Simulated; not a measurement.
# Bi4Mg4Ba2, PBE: a self-consistent calculation at fixed positions

Program: an electronic-structure code (development build), plane waves with its own PAW datasets. The cell is strained, with displaced atoms. It was generated, and needn't be a real material.

## Input

Lengths are in Å, energies in eV and positions fractional. Keys for the starting density, mixing and convergence are left out.

```yaml
crystal:
  lattice:
    - [7.153581, 4.136603, -0.011826]
    - [-2.380403, 4.12946, 0.00323]
    - [-0.012733, -0.001044, 8.031476]
  atoms:
    - { symbol: Bi, position: [0.163506, 0.461495, 0.251909] }
    - { symbol: Bi, position: [0.664239, 0.0351, 0.246716] }
    - { symbol: Bi, position: [0.335216, 0.027452, 0.718306] }
    - { symbol: Bi, position: [0.80929, 0.510829, 0.747268] }
    - { symbol: Mg, position: [0.184883, 0.438385, 0.615848] }
    - { symbol: Mg, position: [0.668592, 0.961175, 0.635987] }
    - { symbol: Mg, position: [0.342235, 0.999006, 0.36301] }
    - { symbol: Mg, position: [0.851219, 0.488853, 0.354668] }
    - { symbol: Ba, position: [0.98413, 0.034811, 0.003172] }
    - { symbol: Ba, position: [0.528018, 0.573381, 0.97804] }
kpoints:
  mp_grid: { grid: [2, 4, 3], shift: [0.5, 0.5, 0.5] }
magnetization:
  spin_polarized: false
scf:
  occupations: { method: fermi_dirac }
  lower_state_search: "off"
hamiltonian:
  pseudopotentials: { kind: paw }
  xc: pbe
basis:
  ecutwfc: 420
```

## Result

- Free energy: -69184.6088 eV per cell, -6918.4609 eV per atom (its zero depends on the PAW datasets)
- Energy extrapolated to zero smearing: -69184.6082 eV per cell
- Valence electrons: 120
- k-points at the start of the run: 12
- Spin: not polarised

Electrons near each atom are the smooth valence density's integral over a sphere (radii in Å: Bi 1.40, Mg 1.40, Ba 1.40). The spheres may overlap, only waves up to 11 Å⁻¹ are summed, and the values aren't ionic charges.

| Atom | Electrons |
|---|---|
| Bi 1 | 13.09 |
| Bi 2 | 13.09 |
| Bi 3 | 13.13 |
| Bi 4 | 13.13 |
| Mg 5 | 9.00 |
| Mg 6 | 8.97 |
| Mg 7 | 8.93 |
| Mg 8 | 8.91 |
| Ba 9 | 7.41 |
| Ba 10 | 7.45 |

Long-wave Fourier components of the smooth valence density, as the integral over the cell of the density times exp(-iG·r), in electrons:

| h k l | d, Å | Re | Im |
|---|---|---|---|
| 1 0 0 | 8.264 | -2.30 | 2.58 |
| 0 0 1 | 8.031 | -11.1 | -0.51 |
| 1 0 -1 | 5.768 | 2.89 | 9.99 |
| 1 0 1 | 5.751 | -0.34 | 1.41 |
| 0 1 0 | 4.766 | 0.80 | -6.72 |
| 2 0 0 | 4.132 | -27.5 | -0.73 |
| 1 1 0 | 4.131 | -32.3 | -6.00 |
| 1 -1 0 | 4.126 | -18.9 | 3.91 |
| 0 1 1 | 4.101 | -4.96 | 2.86 |
| 0 1 -1 | 4.096 | 3.00 | 2.82 |
| 0 0 2 | 4.016 | -33.7 | -3.53 |
| 2 0 -1 | 3.678 | 31.7 | 1.35 |
| 1 -1 -1 | 3.674 | 2.73 | -7.37 |
| 1 1 -1 | 3.674 | 7.96 | 0.07 |

This state isn't known to be the ground state.
